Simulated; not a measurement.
# TlS2Cr, PBE: a self-consistent calculation at fixed positions

Program: an electronic-structure code (development build), plane waves with its own PAW datasets. The cell matches entry 1530653 of the Crystallography Open Database, at 0.973 times its volume per atom.

## Input

Lengths are in Å, energies in eV and positions fractional. Keys for the starting density, mixing and convergence are left out.

```yaml
crystal:
  lattice:
    - [3.505585, 0.0, 0.0]
    - [-1.752792, 3.035928, 0.0]
    - [-1.752792, 1.011973, 7.239726]
  atoms:
    - { symbol: Tl, position: [0.1667, 0.8333, 0.5001] }
    - { symbol: S, position: [0.39, 0.61, 0.17] }
    - { symbol: Cr, position: [0.0, 0.0, 0.0] }
    - { symbol: S, position: [0.61, 0.39, 0.83] }
kpoints:
  mp_grid: { grid: [6, 6, 3], shift: [0.0, 0.0, 0.5] }
magnetization:
  spin_polarized: false
scf:
  occupations: { method: cold, width: 0.0112 }
  lower_state_search: "off"
hamiltonian:
  pseudopotentials: { kind: paw }
  xc: pbe
basis:
  ecutwfc: 420
```

## Result

- Free energy: -16627.1677 eV per cell, -4156.7919 eV per atom (its zero depends on the PAW datasets)
- Energy extrapolated to zero smearing: -16627.1675 eV per cell
- Valence electrons: 39
- k-points at the start of the run: 34
- Spin: not polarised

Electrons near each atom are the smooth valence density's integral over a sphere (radii in Å: Tl 1.40, S 1.32, Cr 1.40). The spheres may overlap, only waves up to 11 Å⁻¹ are summed, and the values aren't ionic charges.

| Atom | Electrons |
|---|---|
| Tl 1 | 11.20 |
| S 2 | 5.42 |
| Cr 3 | 13.62 |
| S 4 | 5.43 |

Long-wave Fourier components of the smooth valence density, as its integral over the cell times exp(-iG·r), in electrons:

| h k l | d, Å | Re | Im |
|---|---|---|---|
| 0 0 1 | 7.240 | 6.52 | 0.01 |
| 0 0 2 | 3.620 | 14.9 | -0.01 |
| 0 1 0 | 3.007 | 8.76 | 6.00 |
| 1 0 0 | 3.007 | 8.76 | -6.00 |
| 1 -1 -1 | 3.007 | 8.76 | 6.00 |
| 0 1 1 | 2.924 | 6.80 | -5.83 |
| 1 -1 0 | 2.924 | 6.80 | -5.83 |
| 1 0 -1 | 2.924 | 6.80 | 5.83 |
| 0 1 -1 | 2.650 | 1.76 | -5.20 |
| 1 0 1 | 2.650 | 1.76 | 5.20 |
| 1 -1 -2 | 2.650 | 1.76 | -5.20 |
| 0 1 2 | 2.488 | 14.2 | 4.77 |
| 1 0 -2 | 2.488 | 14.2 | -4.77 |
| 1 -1 1 | 2.488 | 14.2 | 4.77 |

This state isn't known to be the ground state.
